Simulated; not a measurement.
# LaO6C3H3, a composed functional: a self-consistent calculation at fixed positions

Program: an electronic-structure code (development build), plane waves with its own PAW datasets. The cell is a known structure type with other elements put in, then strained and with its atoms displaced. It was generated, and needn't be a real material.

## Input

Lengths are in Å, energies in eV and positions fractional. Keys for the starting density, mixing and convergence are left out.

```yaml
crystal:
  lattice:
    - [5.526689, 3.116654, 1.474667]
    - [-5.412051, 2.982328, 1.330133]
    - [-0.05901, -6.086227, 1.373721]
  atoms:
    - { symbol: La, position: [0.161693, 0.167045, 0.161893] }
    - { symbol: O, position: [0.721884, 0.483375, 0.738692] }
    - { symbol: O, position: [0.762609, 0.767071, 0.504359] }
    - { symbol: O, position: [0.465625, 0.71542, 0.708022] }
    - { symbol: O, position: [0.038156, 0.4402, 0.049664] }
    - { symbol: O, position: [0.029779, 0.02083, 0.433114] }
    - { symbol: O, position: [0.427292, 0.03093, 0.026101] }
    - { symbol: C, position: [0.779136, 0.325423, 0.777714] }
    - { symbol: C, position: [0.750509, 0.752864, 0.283883] }
    - { symbol: C, position: [0.325675, 0.78295, 0.78489] }
    - { symbol: H, position: [0.589661, 0.079494, 0.595067] }
    - { symbol: H, position: [0.576938, 0.577064, 0.047147] }
    - { symbol: H, position: [0.05085, 0.556672, 0.565796] }
kpoints:
  mp_grid: { grid: [5, 5, 5], shift: [0.0, 0.0, 0.5] }
magnetization:
  spin_polarized: false
scf:
  occupations: { method: cold, width: 0.0596 }
  lower_state_search: "off"
hamiltonian:
  pseudopotentials: { kind: paw }
  xc: { exchange: { rpbe: 0.57, b88: 0.43 }, correlation: pbe }
basis:
  ecutwfc: 420
```

## Result

- Free energy: -10485.0759 eV per cell, -806.5443 eV per atom (its zero depends on the PAW datasets)
- Energy extrapolated to zero smearing: -10485.0759 eV per cell
- Valence electrons: 62
- k-points at the start of the run: 63
- Spin: not polarised

Electrons near each atom are the smooth valence density's integral over a sphere (radii in Å: La 1.40, O 0.95, C 1.06, H 0.66). The spheres may overlap, only waves up to 11 Å⁻¹ are summed, and the values aren't ionic charges.

| Atom | Electrons |
|---|---|
| La 1 | 8.12 |
| O 2 | 5.94 |
| O 3 | 5.92 |
| O 4 | 5.88 |
| O 5 | 5.89 |
| O 6 | 6.01 |
| O 7 | 6.03 |
| C 8 | 5.46 |
| C 9 | 5.70 |
| C 10 | 5.53 |
| H 11 | 1.13 |
| H 12 | 1.17 |
| H 13 | 0.94 |

Long-wave Fourier components of the smooth valence density, as its integral over the cell times exp(-iG·r), in electrons:

| h k l | d, Å | Re | Im |
|---|---|---|---|
| 1 -1 0 | 5.467 | 6.41 | -0.01 |
| 1 0 -1 | 5.377 | 5.72 | 1.17 |
| 0 1 -1 | 5.264 | 5.12 | -0.83 |
| 1 0 0 | 3.860 | 1.63 | 3.14 |
| 0 0 1 | 3.791 | 1.12 | 3.94 |
| 0 1 0 | 3.782 | 1.11 | 4.20 |
| 2 -1 -1 | 3.162 | -8.92 | -0.98 |
| 1 -1 1 | 3.135 | -12.4 | -11.4 |
| 1 -1 -1 | 3.095 | -13.4 | 9.46 |
| 1 -2 1 | 3.093 | -10.5 | 1.59 |
| 1 1 -1 | 3.091 | -13.5 | -13.8 |
| 1 1 -2 | 3.045 | -8.75 | 1.10 |
| 2 -1 0 | 2.760 | 11.1 | 5.77 |
| 2 0 -1 | 2.734 | 9.91 | 4.04 |

This state isn't known to be the ground state.
